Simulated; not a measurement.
# In8Yb8, r2SCAN: a self-consistent calculation at fixed positions

Program: an electronic-structure code (development build), plane waves with its own PAW datasets. The cell is a slab in vacuum. It was generated, and needn't be a real material.

## Input

Lengths are in Å, energies in eV and positions fractional. Keys for the starting density, mixing and convergence are left out.

```yaml
crystal:
  lattice:
    - [5.507038, 0.0, 0.0]
    - [-0.008786, -3.871078, 0.0]
    - [0.0, 0.0, 30.464691]
  atoms:
    - { symbol: In, position: [0.763614, 0.980649, 0.04389] }
    - { symbol: In, position: [0.243524, 0.007875, 0.133465] }
    - { symbol: In, position: [0.762965, 0.985317, 0.226152] }
    - { symbol: In, position: [0.261337, 0.998966, 0.310369] }
    - { symbol: In, position: [0.77431, 0.024989, 0.399697] }
    - { symbol: In, position: [0.290441, 0.029228, 0.492856] }
    - { symbol: In, position: [0.779899, 0.968976, 0.578206] }
    - { symbol: In, position: [0.278903, 0.977664, 0.667319] }
    - { symbol: Yb, position: [0.241877, 0.491694, 0.046695] }
    - { symbol: Yb, position: [0.752865, 0.474391, 0.13188] }
    - { symbol: Yb, position: [0.254487, 0.501183, 0.224538] }
    - { symbol: Yb, position: [0.781053, 0.474368, 0.31122] }
    - { symbol: Yb, position: [0.254522, 0.469333, 0.394946] }
    - { symbol: Yb, position: [0.768244, 0.459212, 0.487953] }
    - { symbol: Yb, position: [0.262954, 0.489617, 0.57993] }
    - { symbol: Yb, position: [0.778244, 0.496489, 0.665996] }
kpoints:
  mp_grid: { grid: [3, 5, 1], shift: [0.5, 0.0, 0.0] }
magnetization:
  spin_polarized: false
scf:
  occupations: { method: fermi_dirac, width: 0.1405 }
  lower_state_search: standard
hamiltonian:
  pseudopotentials: { kind: paw }
  xc: r2scan
basis:
  ecutwfc: 500
```

## Result

- Free energy: -155348.8318 eV per cell, -9709.3020 eV per atom (its zero depends on the PAW datasets)
- Energy extrapolated to zero smearing: -155348.0541 eV per cell
- Valence electrons: 296
- k-points at the start of the run: 8
- Spin: not polarised

Electrons near each atom are the smooth valence density's integral over a sphere (radii in Å: In 1.40, Yb 1.40). The spheres may overlap, only waves up to 11 Å⁻¹ are summed, and the values aren't ionic charges.

| Atom | Electrons |
|---|---|
| In 1 | 11.42 |
| In 2 | 11.46 |
| In 3 | 11.46 |
| In 4 | 11.50 |
| In 5 | 11.48 |
| In 6 | 11.45 |
| In 7 | 11.46 |
| In 8 | 11.42 |
| Yb 9 | 21.95 |
| Yb 10 | 21.96 |
| Yb 11 | 21.96 |
| Yb 12 | 21.99 |
| Yb 13 | 21.97 |
| Yb 14 | 21.97 |
| Yb 15 | 21.98 |
| Yb 16 | 21.94 |

Long-wave Fourier components of the smooth valence density, as the integral over the cell of the density times exp(-iG·r), in electrons:

| h k l | d, Å | Re | Im |
|---|---|---|---|
| 0 0 1 | 30.465 | -64.7 | -83.3 |
| 0 0 2 | 15.232 | 13.7 | -64.0 |
| 0 0 3 | 10.155 | 22.0 | -6.29 |
| 0 0 4 | 7.616 | -18.1 | -14.2 |
| 0 0 5 | 6.093 | -9.09 | -32.2 |
| 1 0 0 | 5.507 | 9.19 | -0.59 |
| 1 0 1 | 5.419 | -5.95 | -10.1 |
| 1 0 -1 | 5.419 | 5.10 | -2.98 |
| 1 0 2 | 5.179 | 0.12 | -8.05 |
| 1 0 -2 | 5.179 | -3.29 | -7.40 |
| 0 0 6 | 5.077 | 12.5 | -16.4 |
| 1 0 3 | 4.841 | 12.7 | -5.42 |
| 1 0 -3 | 4.841 | -1.34 | -3.13 |
| 1 0 4 | 4.463 | -13.9 | -5.06 |

This state isn't known to be the ground state.
